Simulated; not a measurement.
# As4Sr4Na4, PBE: a self-consistent calculation at fixed positions

Program: an electronic-structure code (development build), plane waves with its own PAW datasets. The cell is a known structure type with other elements put in, at an estimated volume. It was generated, and needn't be a real material.

## Input

Lengths are in Å, energies in eV and positions fractional. Keys for the starting density, mixing and convergence are left out.

```yaml
crystal:
  lattice:
    - [8.010546, 0.0, 0.0]
    - [0.0, 4.731228, 0.0]
    - [0.0, 0.0, 8.423866]
  atoms:
    - { symbol: As, position: [0.27496, 0.25, 0.40622] }
    - { symbol: As, position: [0.22504, 0.75, 0.90622] }
    - { symbol: As, position: [0.77496, 0.25, 0.09378] }
    - { symbol: As, position: [0.72504, 0.75, 0.59378] }
    - { symbol: Sr, position: [0.00642, 0.25, 0.70636] }
    - { symbol: Sr, position: [0.49358, 0.75, 0.20636] }
    - { symbol: Sr, position: [0.50642, 0.25, 0.79364] }
    - { symbol: Sr, position: [0.99358, 0.75, 0.29364] }
    - { symbol: Na, position: [0.157, 0.25, 0.074] }
    - { symbol: Na, position: [0.343, 0.75, 0.574] }
    - { symbol: Na, position: [0.657, 0.25, 0.426] }
    - { symbol: Na, position: [0.843, 0.75, 0.926] }
kpoints:
  mp_grid: { grid: [3, 4, 2], shift: [0.5, 0.5, 0.0] }
magnetization:
  spin_polarized: false
scf:
  occupations: { method: gaussian, width: 0.0674 }
  lower_state_search: "off"
hamiltonian:
  pseudopotentials: { kind: paw }
  xc: pbe
basis:
  ecutwfc: 420
```

## Result

- Free energy: -39556.9874 eV per cell, -3296.4156 eV per atom (its zero depends on the PAW datasets)
- Energy extrapolated to zero smearing: -39556.9874 eV per cell
- Valence electrons: 136
- k-points at the start of the run: 8
- Spin: not polarised

Electrons near each atom are the smooth valence density's integral over a sphere (radii in Å: As 1.40, Sr 1.40, Na 1.40). The spheres may overlap, only waves up to 11 Å⁻¹ are summed, and the values aren't ionic charges.

| Atom | Electrons |
|---|---|
| As 1 | 14.04 |
| As 2 | 14.04 |
| As 3 | 14.04 |
| As 4 | 14.04 |
| Sr 5 | 8.00 |
| Sr 6 | 8.00 |
| Sr 7 | 8.00 |
| Sr 8 | 8.00 |
| Na 9 | 8.42 |
| Na 10 | 8.42 |
| Na 11 | 8.42 |
| Na 12 | 8.42 |

Long-wave Fourier components of the smooth valence density, as the integral over the cell of the density times exp(-iG·r), in electrons:

| h k l | d, Å | Re | Im |
|---|---|---|---|
| 1 0 1 | 5.805 | 14.6 | 0.00 |
| 1 0 -1 | 5.805 | 14.6 | 0.00 |
| 0 0 2 | 4.212 | 14.9 | 0.00 |
| 0 1 1 | 4.125 | -16.2 | 0.00 |
| 0 1 -1 | 4.125 | 16.2 | 0.00 |
| 2 0 0 | 4.005 | -32.8 | 0.00 |
| 1 0 2 | 3.728 | 22.5 | 0.00 |
| 1 0 -2 | 3.728 | -22.5 | 0.00 |
| 1 1 1 | 3.667 | 16.5 | 0.00 |
| 1 1 -1 | 3.667 | 16.5 | 0.00 |
| 1 -1 1 | 3.667 | -16.5 | 0.00 |
| 1 -1 -1 | 3.667 | -16.5 | 0.00 |
| 2 0 1 | 3.617 | -2.24 | 0.00 |
| 2 0 -1 | 3.617 | 2.24 | 0.00 |

This state isn't known to be the ground state.
